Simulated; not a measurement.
# Cd4Tl4Hg4, a composed functional: a self-consistent calculation at fixed positions

Program: an electronic-structure code (development build), plane waves with its own PAW datasets. The cell is a known structure type with other elements put in, at an estimated volume. It was generated, and needn't be a real material.

## Input

Lengths are in Å, energies in eV and positions fractional. Keys for the starting density, mixing and convergence are left out.

```yaml
crystal:
  lattice:
    - [8.118251, 0.0, 0.0]
    - [0.0, 4.849903, 0.0]
    - [0.0, 0.0, 8.452829]
  atoms:
    - { symbol: Cd, position: [0.8427, 0.75, 0.4136] }
    - { symbol: Cd, position: [0.6573, 0.25, 0.9136] }
    - { symbol: Cd, position: [0.3427, 0.75, 0.0864] }
    - { symbol: Cd, position: [0.1573, 0.25, 0.5864] }
    - { symbol: Tl, position: [0.4952, 0.75, 0.6724] }
    - { symbol: Tl, position: [0.0048, 0.25, 0.1724] }
    - { symbol: Tl, position: [0.9952, 0.75, 0.8276] }
    - { symbol: Tl, position: [0.5048, 0.25, 0.3276] }
    - { symbol: Hg, position: [0.6963, 0.75, 0.0987] }
    - { symbol: Hg, position: [0.8037, 0.25, 0.5987] }
    - { symbol: Hg, position: [0.1963, 0.75, 0.4013] }
    - { symbol: Hg, position: [0.3037, 0.25, 0.9013] }
kpoints:
  mp_grid: { grid: [3, 4, 2], shift: [0.5, 0.0, 0.0] }
magnetization:
  spin_polarized: false
scf:
  occupations: { method: fermi_dirac }
  lower_state_search: "off"
hamiltonian:
  pseudopotentials: { kind: paw }
  xc: { exchange: rpbe, correlation: lda }
basis:
  ecutwfc: 420
```

## Result

- Free energy: -135179.8619 eV per cell, -11264.9885 eV per atom (its zero depends on the PAW datasets)
- Energy extrapolated to zero smearing: -135179.7709 eV per cell
- Valence electrons: 212
- k-points at the start of the run: 12
- Spin: not polarised

Electrons near each atom are the smooth valence density's integral over a sphere (radii in Å: Cd 1.40, Tl 1.40, Hg 1.40). The spheres may overlap, only waves up to 11 Å⁻¹ are summed, and the values aren't ionic charges.

| Atom | Electrons |
|---|---|
| Cd 1 | 18.74 |
| Cd 2 | 18.74 |
| Cd 3 | 18.74 |
| Cd 4 | 18.74 |
| Tl 5 | 11.23 |
| Tl 6 | 11.23 |
| Tl 7 | 11.23 |
| Tl 8 | 11.23 |
| Hg 9 | 18.64 |
| Hg 10 | 18.64 |
| Hg 11 | 18.64 |
| Hg 12 | 18.64 |

Long-wave Fourier components of the smooth valence density, as its integral over the cell times exp(-iG·r), in electrons:

| h k l | d, Å | Re | Im |
|---|---|---|---|
| 1 0 1 | 5.855 | -32.2 | 0.00 |
| 1 0 -1 | 5.855 | -32.2 | 0.00 |
| 0 0 2 | 4.226 | 29.6 | 0.00 |
| 0 1 1 | 4.207 | 36.9 | 0.00 |
| 0 1 -1 | 4.207 | -36.9 | 0.00 |
| 2 0 0 | 4.059 | -37.0 | 0.00 |
| 1 0 2 | 3.749 | 6.26 | 0.00 |
| 1 0 -2 | 3.749 | -6.26 | 0.00 |
| 1 1 1 | 3.735 | -1.69 | 0.00 |
| 1 1 -1 | 3.735 | -1.69 | 0.00 |
| 1 -1 1 | 3.735 | 1.69 | 0.00 |
| 1 -1 -1 | 3.735 | 1.69 | 0.00 |
| 2 0 1 | 3.659 | 5.97 | 0.00 |
| 2 0 -1 | 3.659 | -5.97 | 0.00 |

This state isn't known to be the ground state.
